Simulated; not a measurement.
# Se6Zr2, PBE: a self-consistent calculation at fixed positions

Program: an electronic-structure code (development build), plane waves with its own PAW datasets. The cell matches entry 1538073 of the Crystallography Open Database, at 1.000 times its volume per atom.

## Input

Lengths are in Å, energies in eV and positions fractional. Keys for the starting density, mixing and convergence are left out.

```yaml
crystal:
  lattice:
    - [5.410254, 0.0, 0.0]
    - [0.0, 3.748353, 0.0]
    - [-1.229273, 0.0, 9.362512]
  atoms:
    - { symbol: Se, position: [0.762, 0.25, 0.554] }
    - { symbol: Se, position: [0.238, 0.75, 0.446] }
    - { symbol: Zr, position: [0.285, 0.25, 0.656] }
    - { symbol: Zr, position: [0.715, 0.75, 0.344] }
    - { symbol: Se, position: [0.456, 0.25, 0.174] }
    - { symbol: Se, position: [0.544, 0.75, 0.826] }
    - { symbol: Se, position: [0.888, 0.25, 0.169] }
    - { symbol: Se, position: [0.112, 0.75, 0.831] }
kpoints:
  mp_grid: { grid: [4, 5, 2], shift: [0.5, 0.0, 0.5] }
magnetization:
  spin_polarized: false
scf:
  occupations: { method: fermi_dirac, width: 0.0294 }
  lower_state_search: "off"
hamiltonian:
  pseudopotentials: { kind: paw }
  xc: pbe
basis:
  ecutwfc: 420
```

## Result

- Free energy: -41190.5901 eV per cell, -5148.8238 eV per atom (its zero depends on the PAW datasets)
- Energy extrapolated to zero smearing: -41190.5901 eV per cell
- Valence electrons: 120
- k-points at the start of the run: 12
- Spin: not polarised

Electrons near each atom are the smooth valence density's integral over a sphere (radii in Å: Se 1.40, Zr 1.40). The spheres may overlap, only waves up to 11 Å⁻¹ are summed, and the values aren't ionic charges.

| Atom | Electrons |
|---|---|
| Se 1 | 15.14 |
| Se 2 | 15.14 |
| Zr 3 | 10.03 |
| Zr 4 | 10.03 |
| Se 5 | 15.08 |
| Se 6 | 15.08 |
| Se 7 | 15.07 |
| Se 8 | 15.07 |

Long-wave Fourier components of the smooth valence density, as its integral over the cell times exp(-iG·r), in electrons:

| h k l | d, Å | Re | Im |
|---|---|---|---|
| 0 0 1 | 9.363 | -12.1 | 0.00 |
| 1 0 0 | 5.364 | -7.49 | 0.00 |
| 1 0 -1 | 4.940 | -15.8 | 0.00 |
| 0 0 2 | 4.681 | -15.0 | 0.00 |
| 1 0 1 | 4.413 | 11.5 | 0.00 |
| 1 0 -2 | 3.779 | -3.76 | 0.00 |
| 0 1 1 | 3.480 | -22.3 | 0.00 |
| 0 1 -1 | 3.480 | 22.3 | 0.00 |
| 1 0 2 | 3.320 | 16.4 | 0.00 |
| 0 0 3 | 3.121 | -43.7 | 0.00 |
| 1 1 0 | 3.072 | 18.7 | 0.00 |
| 1 -1 0 | 3.072 | -18.7 | 0.00 |
| 1 1 -1 | 2.986 | -12.6 | 0.00 |
| 1 -1 -1 | 2.986 | 12.6 | 0.00 |

This state isn't known to be the ground state.
